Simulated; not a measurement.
# HgN2Cl2Sc3SnB, r2SCAN: a self-consistent calculation at fixed positions

Program: an electronic-structure code (development build), plane waves with its own PAW datasets. The cell is a stack of two films. It was generated, and needn't be a real material.

## Input

Lengths are in Å, energies in eV and positions fractional. Keys for the starting density, mixing and convergence are left out.

```yaml
crystal:
  lattice:
    - [4.480713, 0.134535, 0.16462]
    - [-0.160748, -5.20436, -0.052107]
    - [0.406886, 0.107789, 10.508016]
  atoms:
    - { symbol: Hg, position: [0.471119, 0.017547, 0.273361] }
    - { symbol: "N", position: [0.549889, 0.679001, 0.426371] }
    - { symbol: "N", position: [0.55238, 0.16821, 0.140251] }
    - { symbol: Cl, position: [0.019035, 0.229947, 0.434545] }
    - { symbol: Cl, position: [0.089688, 0.728117, 0.12309] }
    - { symbol: Sc, position: [0.838387, 0.253979, 0.667281] }
    - { symbol: Sc, position: [0.330922, 0.75096, 0.677404] }
    - { symbol: Sc, position: [0.793675, 0.715958, 0.876279] }
    - { symbol: Sn, position: [0.22759, 0.268129, 0.85814] }
    - { symbol: B, position: [0.806181, 0.802914, 0.668066] }
kpoints:
  mp_grid: { grid: [4, 4, 2], shift: [0.5, 0.0, 0.5] }
magnetization:
  spin_polarized: false
scf:
  occupations: { method: fermi_dirac }
  lower_state_search: "off"
hamiltonian:
  pseudopotentials: { kind: paw }
  xc: r2scan
basis:
  ecutwfc: 500
```

## Result

- Free energy: -29371.9542 eV per cell, -2937.1954 eV per atom (its zero depends on the PAW datasets)
- Energy extrapolated to zero smearing: -29371.7728 eV per cell
- Valence electrons: 94
- k-points at the start of the run: 16
- Spin: not polarised

Electrons near each atom are the smooth valence density's integral over a sphere (radii in Å: Hg 1.40, N 1.02, Cl 1.28, Sc 1.40, Sn 1.40, B 1.15). The spheres may overlap, only waves up to 11 Å⁻¹ are summed, and the values aren't ionic charges.

| Atom | Electrons |
|---|---|
| Hg 1 | 19.26 |
| N 2 | 4.21 |
| N 3 | 5.02 |
| Cl 4 | 6.17 |
| Cl 5 | 6.12 |
| Sc 6 | 9.49 |
| Sc 7 | 9.61 |
| Sc 8 | 9.37 |
| Sn 9 | 12.25 |
| B 10 | 2.75 |

Long-wave Fourier components of the smooth valence density, as its integral over the cell times exp(-iG·r), in electrons:

| h k l | d, Å | Re | Im |
|---|---|---|---|
| 0 0 1 | 10.485 | -0.80 | 6.04 |
| 0 0 2 | 5.242 | -23.8 | 5.85 |
| 0 1 0 | 5.197 | 14.2 | -2.22 |
| 0 1 -1 | 4.688 | -2.04 | 19.2 |
| 0 1 1 | 4.625 | -3.55 | -16.6 |
| 1 0 0 | 4.465 | -9.03 | -4.30 |
| 1 0 1 | 4.223 | 1.46 | 14.5 |
| 1 0 -1 | 4.002 | 5.24 | -21.3 |
| 0 1 -2 | 3.722 | -20.0 | 2.71 |
| 0 1 2 | 3.660 | -9.10 | 0.41 |
| 1 0 2 | 3.531 | 17.3 | 2.53 |
| 0 0 3 | 3.495 | 0.12 | 6.91 |
| 1 -1 0 | 3.491 | -10.6 | 3.01 |
| 1 -1 1 | 3.384 | -1.19 | 3.95 |

This state isn't known to be the ground state.
